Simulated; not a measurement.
# Li2Mn4O8, PBE: a self-consistent calculation at fixed positions

Program: an electronic-structure code (development build), plane waves with its own PAW datasets. The cell is a known structure type with other elements put in, at an estimated volume. It was generated, and needn't be a real material.

## Input

Lengths are in Å, energies in eV and positions fractional. Keys for the starting density, mixing and convergence are left out.

```yaml
crystal:
  lattice:
    - [0.0, 4.18503005, 4.18503005]
    - [4.18503005, 0.0, 4.18503005]
    - [4.18503005, 4.18503005, 0.0]
  atoms:
    - { symbol: Li, position: [0.0, 0.0, 0.0] }
    - { symbol: Li, position: [0.25, 0.25, 0.25] }
    - { symbol: Mn, position: [0.625, 0.625, 0.625], spin: 4.5 }
    - { symbol: Mn, position: [0.125, 0.625, 0.625], spin: 4.5 }
    - { symbol: Mn, position: [0.625, 0.625, 0.125], spin: 4.5 }
    - { symbol: Mn, position: [0.625, 0.125, 0.625], spin: 4.5 }
    - { symbol: O, position: [0.3859, 0.3859, 0.3859] }
    - { symbol: O, position: [0.4077, 0.8641, 0.8641] }
    - { symbol: O, position: [0.3859, 0.3859, 0.8423] }
    - { symbol: O, position: [0.8641, 0.4077, 0.8641] }
    - { symbol: O, position: [0.8423, 0.3859, 0.3859] }
    - { symbol: O, position: [0.8641, 0.8641, 0.8641] }
    - { symbol: O, position: [0.3859, 0.8423, 0.3859] }
    - { symbol: O, position: [0.8641, 0.8641, 0.4077] }
kpoints:
  mp_grid: { grid: [4, 4, 4], shift: [0.0, 0.0, 0.0] }
magnetization:
  spin_polarized: true
scf:
  occupations: { method: tetrahedron }
hamiltonian:
  pseudopotentials: { kind: paw }
  xc: pbe
basis:
  ecutwfc: 420
```

## Result

- Free energy: -20549.8106 eV per cell, -1467.8436 eV per atom (its zero depends on the PAW datasets)
- Valence electrons: 114
- k-points at the start of the run: 8
- Spin: collinear
- Total spin moment of the cell: about 10.0 μB

Electrons near each atom are the smooth valence density's integral over a sphere (radii in Å: Li 1.40, Mn 1.40, O 0.95). The spheres may overlap, only waves up to 11 Å⁻¹ are summed, and the values aren't ionic charges. The spin moments are the program's own, from other spheres that don't overlap.

| Atom | Electrons | Spin moment, μB |
|---|---|---|
| Li 1 | 3.48 | 0.01 |
| Li 2 | 3.48 | 0.01 |
| Mn 3 | 15.05 | 2.21 |
| Mn 4 | 15.05 | 2.21 |
| Mn 5 | 15.05 | 2.21 |
| Mn 6 | 15.05 | 2.21 |
| O 7 | 5.65 | 0.00 |
| O 8 | 5.65 | 0.00 |
| O 9 | 5.65 | 0.00 |
| O 10 | 5.65 | 0.00 |
| O 11 | 5.65 | 0.00 |
| O 12 | 5.65 | 0.00 |
| O 13 | 5.65 | 0.00 |
| O 14 | 5.65 | 0.00 |

Long-wave Fourier components of the smooth valence density, as its integral over the cell times exp(-iG·r), in electrons:

| h k l | d, Å | Re | Im |
|---|---|---|---|
| 0 0 1 | 4.832 | -18.6 | 18.6 |
| 0 1 0 | 4.832 | -18.6 | 18.6 |
| 1 0 0 | 4.832 | -18.6 | 18.6 |
| 1 1 1 | 4.832 | -18.6 | -18.6 |
| 1 2 1 | 2.959 | 4.36 | 0.00 |
| 2 1 1 | 2.959 | 4.36 | 0.00 |
| 0 1 -1 | 2.959 | 4.36 | 0.00 |
| 1 0 -1 | 2.959 | 4.36 | 0.00 |
| 1 1 2 | 2.959 | 4.36 | 0.00 |
| 1 -1 0 | 2.959 | 4.36 | 0.00 |
| 0 1 2 | 2.524 | 13.9 | 13.9 |
| 0 2 1 | 2.524 | 13.9 | 13.9 |
| 1 0 2 | 2.524 | 13.9 | 13.9 |
| 1 1 -1 | 2.524 | 13.9 | -13.9 |

This state isn't known to be the ground state.
